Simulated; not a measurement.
# BeH, PBE: a self-consistent calculation at fixed positions

Program: an electronic-structure code (development build), plane waves with its own PAW datasets. The cell is a known structure type with other elements put in, at an estimated volume. It was generated, and needn't be a real material.

## Input

Lengths are in Å, energies in eV and positions fractional. Keys for the starting density, mixing and convergence are left out.

```yaml
crystal:
  lattice:
    - [0.0, 1.976479, 1.976479]
    - [1.976479, 0.0, 1.976479]
    - [1.976479, 1.976479, 0.0]
  atoms:
    - { symbol: Be, position: [0.0, 0.0, 0.0] }
    - { symbol: H, position: [0.5, 0.5, 0.5] }
kpoints:
  mp_grid: { grid: [8, 8, 8], shift: [0.0, 0.0, 0.0] }
magnetization:
  spin_polarized: false
scf:
  occupations: { method: fermi_dirac, width: 0.0368 }
  lower_state_search: "off"
hamiltonian:
  pseudopotentials: { kind: paw }
  xc: pbe
basis:
  ecutwfc: 420
```

## Result

- Free energy: -107.1301 eV per cell, -53.5651 eV per atom (its zero depends on the PAW datasets)
- Energy extrapolated to zero smearing: -107.1280 eV per cell
- Valence electrons: 3
- k-points at the start of the run: 29
- Spin: not polarised

Electrons near each atom are the smooth valence density's integral over a sphere (radii in Å: Be 1.31, H 0.66). The spheres may overlap, only waves up to 11 Å⁻¹ are summed, and the values aren't ionic charges.

| Atom | Electrons |
|---|---|
| Be 1 | 1.57 |
| H 2 | 0.59 |

Long-wave Fourier components of the smooth valence density, as its integral over the cell times exp(-iG·r), in electrons:

| h k l | d, Å | Re | Im |
|---|---|---|---|
| 0 0 1 | 2.282 | -0.37 | 0.00 |
| 0 1 0 | 2.282 | -0.37 | 0.00 |
| 1 0 0 | 2.282 | -0.37 | 0.00 |
| 1 1 1 | 2.282 | -0.37 | 0.00 |
| 0 1 1 | 1.976 | 0.36 | 0.00 |
| 1 0 1 | 1.976 | 0.36 | 0.00 |
| 1 1 0 | 1.976 | 0.36 | 0.00 |
| 1 2 1 | 1.398 | 0.13 | 0.00 |
| 2 1 1 | 1.398 | 0.13 | 0.00 |
| 0 1 -1 | 1.398 | 0.13 | 0.00 |
| 1 0 -1 | 1.398 | 0.13 | 0.00 |
| 1 1 2 | 1.398 | 0.13 | 0.00 |
| 1 -1 0 | 1.398 | 0.13 | 0.00 |
| 0 1 2 | 1.192 | -0.14 | 0.00 |

This state isn't known to be the ground state.
